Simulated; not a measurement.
# Al2ZnSe4, r2SCAN: a self-consistent calculation at fixed positions

Program: an electronic-structure code (development build), plane waves with its own PAW datasets. The cell is a known structure type with other elements put in, then strained and with its atoms displaced. It was generated, and needn't be a real material.

## Input

Lengths are in Å, energies in eV and positions fractional. Keys for the starting density, mixing and convergence are left out.

```yaml
crystal:
  lattice:
    - [-0.033792, 5.616266, 0.018843]
    - [5.559349, -0.033792, 0.050909]
    - [2.710931, 2.772047, -5.709286]
  atoms:
    - { symbol: Al, position: [0.513031, 0.499308, 0.993809] }
    - { symbol: Zn, position: [0.998805, 0.999021, 0.001937] }
    - { symbol: Al, position: [0.748941, 0.245174, 0.503591] }
    - { symbol: Se, position: [0.383225, 0.374319, 0.757542] }
    - { symbol: Se, position: [0.625486, 0.12274, 0.249164] }
    - { symbol: Se, position: [0.856676, 0.872321, 0.75897] }
    - { symbol: Se, position: [0.129563, 0.625767, 0.245907] }
kpoints:
  mp_grid: { grid: [4, 4, 3], shift: [0.5, 0.5, 0.5] }
magnetization:
  spin_polarized: false
scf:
  occupations: { method: gaussian, width: 0.0342 }
  lower_state_search: "off"
hamiltonian:
  pseudopotentials: { kind: paw }
  xc: r2scan
basis:
  ecutwfc: 500
```

## Result

- Free energy: -26325.6675 eV per cell, -3760.8096 eV per atom (its zero depends on the PAW datasets)
- Energy extrapolated to zero smearing: -26325.6675 eV per cell
- Valence electrons: 82
- k-points at the start of the run: 24
- Spin: not polarised

Electrons near each atom are the smooth valence density's integral over a sphere (radii in Å: Al 1.40, Zn 1.40, Se 1.40). The spheres may overlap, only waves up to 11 Å⁻¹ are summed, and the values aren't ionic charges.

| Atom | Electrons |
|---|---|
| Al 1 | 2.20 |
| Zn 2 | 11.31 |
| Al 3 | 2.08 |
| Se 4 | 15.18 |
| Se 5 | 15.14 |
| Se 6 | 15.20 |
| Se 7 | 15.11 |

Long-wave Fourier components of the smooth valence density, as the integral over the cell of the density times exp(-iG·r), in electrons:

| h k l | d, Å | Re | Im |
|---|---|---|---|
| 0 0 1 | 5.743 | 12.5 | -0.07 |
| 1 0 0 | 5.059 | 6.81 | 2.98 |
| 0 1 0 | 5.040 | 8.83 | -1.07 |
| 1 0 1 | 5.032 | 7.10 | -2.91 |
| 0 1 1 | 4.968 | 8.67 | 1.27 |
| 1 -1 0 | 3.975 | 9.29 | 1.00 |
| 1 1 1 | 3.927 | 9.40 | 0.32 |
| 1 -1 1 | 3.281 | 10.9 | 46.0 |
| 1 1 0 | 3.268 | 9.28 | 46.1 |
| 1 -1 -1 | 3.256 | 10.8 | -45.8 |
| 1 1 2 | 3.215 | 8.90 | -45.6 |
| 0 1 -1 | 3.180 | 8.01 | 1.05 |
| 1 0 -1 | 3.174 | 9.80 | 1.03 |
| 1 0 2 | 3.154 | 9.13 | -1.21 |

This state isn't known to be the ground state.
